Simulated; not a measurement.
# Co4Zn4As3, PBE: a self-consistent calculation at fixed positions

Program: an electronic-structure code (development build), plane waves with its own PAW datasets. The cell is a crystal's, with a point defect. It was generated, and needn't be a real material.

## Input

Lengths are in Å, energies in eV and positions fractional. Keys for the starting density, mixing and convergence are left out.

```yaml
crystal:
  lattice:
    - [6.128004, -0.058893, -0.016639]
    - [-0.034486, 3.604152, 0.006984]
    - [-0.018752, 0.013442, 6.954486]
  atoms:
    - { symbol: Co, position: [0.156659, 0.286996, 0.430571] }
    - { symbol: Co, position: [0.373235, 0.727016, 0.947897] }
    - { symbol: Co, position: [0.636074, 0.253981, 0.021745] }
    - { symbol: Co, position: [0.844467, 0.740667, 0.570699] }
    - { symbol: Zn, position: [0.058222, 0.252729, 0.850932] }
    - { symbol: Zn, position: [0.45727, 0.75115, 0.321593] }
    - { symbol: Zn, position: [0.514179, 0.259513, 0.653393] }
    - { symbol: Zn, position: [0.95697, 0.708029, 0.171648] }
    - { symbol: As, position: [0.793073, 0.243816, 0.389573] }
    - { symbol: As, position: [0.709651, 0.751274, 0.852965] }
    - { symbol: As, position: [0.234706, 0.696724, 0.628411] }
kpoints:
  mp_grid: { grid: [3, 5, 3], shift: [0.0, 0.5, 0.5] }
magnetization:
  spin_polarized: false
scf:
  occupations: { method: fermi_dirac }
  lower_state_search: "off"
hamiltonian:
  pseudopotentials: { kind: paw }
  xc: pbe
basis:
  ecutwfc: 420
```

## Result

- Free energy: -48346.2871 eV per cell, -4395.1170 eV per atom (its zero depends on the PAW datasets)
- Energy extrapolated to zero smearing: -48346.1596 eV per cell
- Valence electrons: 161
- k-points at the start of the run: 23
- Spin: not polarised

Electrons near each atom are the smooth valence density's integral over a sphere (radii in Å: Co 1.39, Zn 1.40, As 1.40). The spheres may overlap, only waves up to 11 Å⁻¹ are summed, and the values aren't ionic charges.

| Atom | Electrons |
|---|---|
| Co 1 | 17.14 |
| Co 2 | 16.92 |
| Co 3 | 17.04 |
| Co 4 | 17.41 |
| Zn 5 | 11.26 |
| Zn 6 | 11.27 |
| Zn 7 | 11.64 |
| Zn 8 | 11.27 |
| As 9 | 14.68 |
| As 10 | 15.02 |
| As 11 | 14.79 |

Long-wave Fourier components of the smooth valence density, as its integral over the cell times exp(-iG·r), in electrons:

| h k l | d, Å | Re | Im |
|---|---|---|---|
| 0 0 1 | 6.954 | -9.00 | 13.4 |
| 1 0 0 | 6.127 | -3.00 | 10.2 |
| 1 0 -1 | 4.610 | -23.0 | 13.6 |
| 1 0 1 | 4.585 | -16.0 | 1.36 |
| 0 1 0 | 3.604 | -12.6 | 10.4 |
| 0 0 2 | 3.477 | 23.0 | 14.5 |
| 0 1 1 | 3.205 | -7.09 | 5.61 |
| 0 1 -1 | 3.195 | 12.2 | 7.36 |
| 1 -1 0 | 3.133 | -7.72 | 10.6 |
| 1 1 0 | 3.080 | 2.34 | 1.78 |
| 2 0 0 | 3.063 | -10.2 | 0.12 |
| 1 0 -2 | 3.031 | -6.26 | 4.07 |
| 1 0 2 | 3.017 | -1.15 | 0.36 |
| 1 -1 -1 | 2.863 | -11.8 | -11.0 |

This state isn't known to be the ground state.
